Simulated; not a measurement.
# NaNbO3, r2SCAN0: a self-consistent calculation at fixed positions

Program: an electronic-structure code (development build), plane waves with its own PAW datasets. The cell is strained, with displaced atoms. It was generated, and needn't be a real material.

## Input

Lengths are in Å, energies in eV and positions fractional. Keys for the starting density, mixing and convergence are left out.

```yaml
crystal:
  lattice:
    - [3.865265, 0.006151, -0.022013]
    - [0.006151, 3.900671, -0.008225]
    - [-0.022013, -0.008225, 3.918369]
  atoms:
    - { symbol: Na, position: [0.010318, 0.998376, 0.009835] }
    - { symbol: Nb, position: [0.503311, 0.499779, 0.499528], spin: 1.0 }
    - { symbol: O, position: [0.489282, 0.503956, 0.991803] }
    - { symbol: O, position: [0.998199, 0.50075, 0.487665] }
    - { symbol: O, position: [0.500066, 0.997535, 0.520086] }
kpoints:
  mp_grid: { grid: [3, 3, 3], shift: [0, 0, 0] }
magnetization:
  spin_polarized: true
scf:
  occupations: { method: fermi_dirac, width: 0.0321 }
hamiltonian:
  pseudopotentials: { kind: paw }
  xc: r2scan0
basis:
  ecutwfc: 500
```

## Result

The hybrid ran on the mesh above. Its free energy and density were then corrected to a 5×5×5 mesh, by adding the change that an r2SCAN run showed between the two meshes.

- Free energy: -7761.2128 eV per cell, -1552.2426 eV per atom (its zero depends on the PAW datasets)
- Valence electrons: 40
- k-points at the start of the run: 14
- Spin: collinear, with every site's spin moment under 0.01 μB

Electrons near each atom are the smooth valence density's integral over a sphere (radii in Å: Na 1.40, Nb 1.40, O 0.95). The spheres may overlap, only waves up to 11 Å⁻¹ are summed, and the values aren't ionic charges.

| Atom | Electrons |
|---|---|
| Na 1 | 8.22 |
| Nb 2 | 12.20 |
| O 3 | 5.85 |
| O 4 | 5.88 |
| O 5 | 5.86 |

Long-wave Fourier components of the smooth valence density, as the integral over the cell of the density times exp(-iG·r), in electrons:

| h k l | d, Å | Re | Im |
|---|---|---|---|
| 0 0 1 | 3.918 | -6.11 | 0.05 |
| 0 1 0 | 3.901 | -6.12 | 0.30 |
| 1 0 0 | 3.865 | -6.08 | -0.59 |
| 0 1 -1 | 2.770 | 8.09 | -0.18 |
| 1 0 -1 | 2.767 | 8.03 | 0.59 |
| 0 1 1 | 2.759 | 8.04 | 0.36 |
| 1 1 0 | 2.750 | 8.00 | -0.39 |
| 1 -1 0 | 2.741 | 7.96 | -0.23 |
| 1 0 1 | 2.736 | 7.95 | -2.36 |
| 1 1 -1 | 2.263 | 11.9 | 0.36 |
| 1 -1 -1 | 2.252 | 11.9 | 0.35 |
| 1 -1 1 | 2.241 | 11.8 | -0.36 |
| 1 1 1 | 2.239 | 11.8 | -0.35 |
| 0 0 2 | 1.959 | 17.6 | -0.59 |

This state isn't known to be the ground state.
